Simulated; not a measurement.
# Se6NaSnCs2, Hartree-Fock: a self-consistent calculation at fixed positions

Program: an electronic-structure code (development build), plane waves with its own PAW datasets. The cell is a known structure type with other elements put in, at an estimated volume. It was generated, and needn't be a real material.

## Input

Lengths are in Å, energies in eV and positions fractional. Keys for the starting density, mixing and convergence are left out.

```yaml
crystal:
  lattice:
    - [0.0, 5.194197, 5.194197]
    - [5.194197, 0.0, 5.194197]
    - [5.194197, 5.194197, 0.0]
  atoms:
    - { symbol: Se, position: [0.76, 0.24, 0.24] }
    - { symbol: Se, position: [0.24, 0.76, 0.24] }
    - { symbol: Se, position: [0.24, 0.76, 0.76] }
    - { symbol: Se, position: [0.76, 0.24, 0.76] }
    - { symbol: Se, position: [0.24, 0.24, 0.76] }
    - { symbol: Se, position: [0.76, 0.76, 0.24] }
    - { symbol: Na, position: [0.5, 0.5, 0.5] }
    - { symbol: Sn, position: [0.0, 0.0, 0.0] }
    - { symbol: Cs, position: [0.25, 0.25, 0.25] }
    - { symbol: Cs, position: [0.75, 0.75, 0.75] }
kpoints:
  mp_grid: { grid: [2, 2, 2], shift: [0, 0, 0] }
magnetization:
  spin_polarized: false
scf:
  occupations: { method: fermi_dirac }
hamiltonian:
  pseudopotentials: { kind: paw }
  xc: hf
basis:
  ecutwfc: 420
```

## Result

The hybrid ran on the mesh above. Its free energy and density were then corrected to a 3×3×3 mesh, by adding the change that a PBE run showed between the two meshes.

- Free energy: -51226.9402 eV per cell, -5122.6940 eV per atom (its zero depends on the PAW datasets)
- Valence electrons: 137
- k-points at the start of the run: 3
- Spin: not polarised

Electrons near each atom are the smooth valence density's integral over a sphere (radii in Å: Se 1.40, Na 1.40, Sn 1.40, Cs 1.40). The spheres may overlap, only waves up to 11 Å⁻¹ are summed, and the values aren't ionic charges.

| Atom | Electrons |
|---|---|
| Se 1 | 14.88 |
| Se 2 | 14.88 |
| Se 3 | 14.88 |
| Se 4 | 14.88 |
| Se 5 | 14.88 |
| Se 6 | 14.88 |
| Na 7 | 8.54 |
| Sn 8 | 12.49 |
| Cs 9 | 6.68 |
| Cs 10 | 6.68 |

Long-wave Fourier components of the smooth valence density, as its integral over the cell times exp(-iG·r), in electrons:

| h k l | d, Å | Re | Im |
|---|---|---|---|
| 0 0 1 | 5.998 | 9.07 | 0.00 |
| 0 1 0 | 5.998 | 9.07 | 0.00 |
| 1 0 0 | 5.998 | 9.07 | 0.00 |
| 1 1 1 | 5.998 | 9.07 | 0.00 |
| 0 1 1 | 5.194 | 35.0 | 0.00 |
| 1 0 1 | 5.194 | 35.0 | 0.00 |
| 1 1 0 | 5.194 | 35.0 | 0.00 |
| 0 1 -1 | 3.673 | 0.84 | 0.00 |
| 1 0 -1 | 3.673 | 0.84 | 0.00 |
| 1 1 2 | 3.673 | 0.84 | 0.00 |
| 1 2 1 | 3.673 | 0.84 | 0.00 |
| 1 -1 0 | 3.673 | 0.84 | 0.00 |
| 2 1 1 | 3.673 | 0.84 | 0.00 |
| 0 1 2 | 3.132 | 0.20 | 0.00 |

This state isn't known to be the ground state.
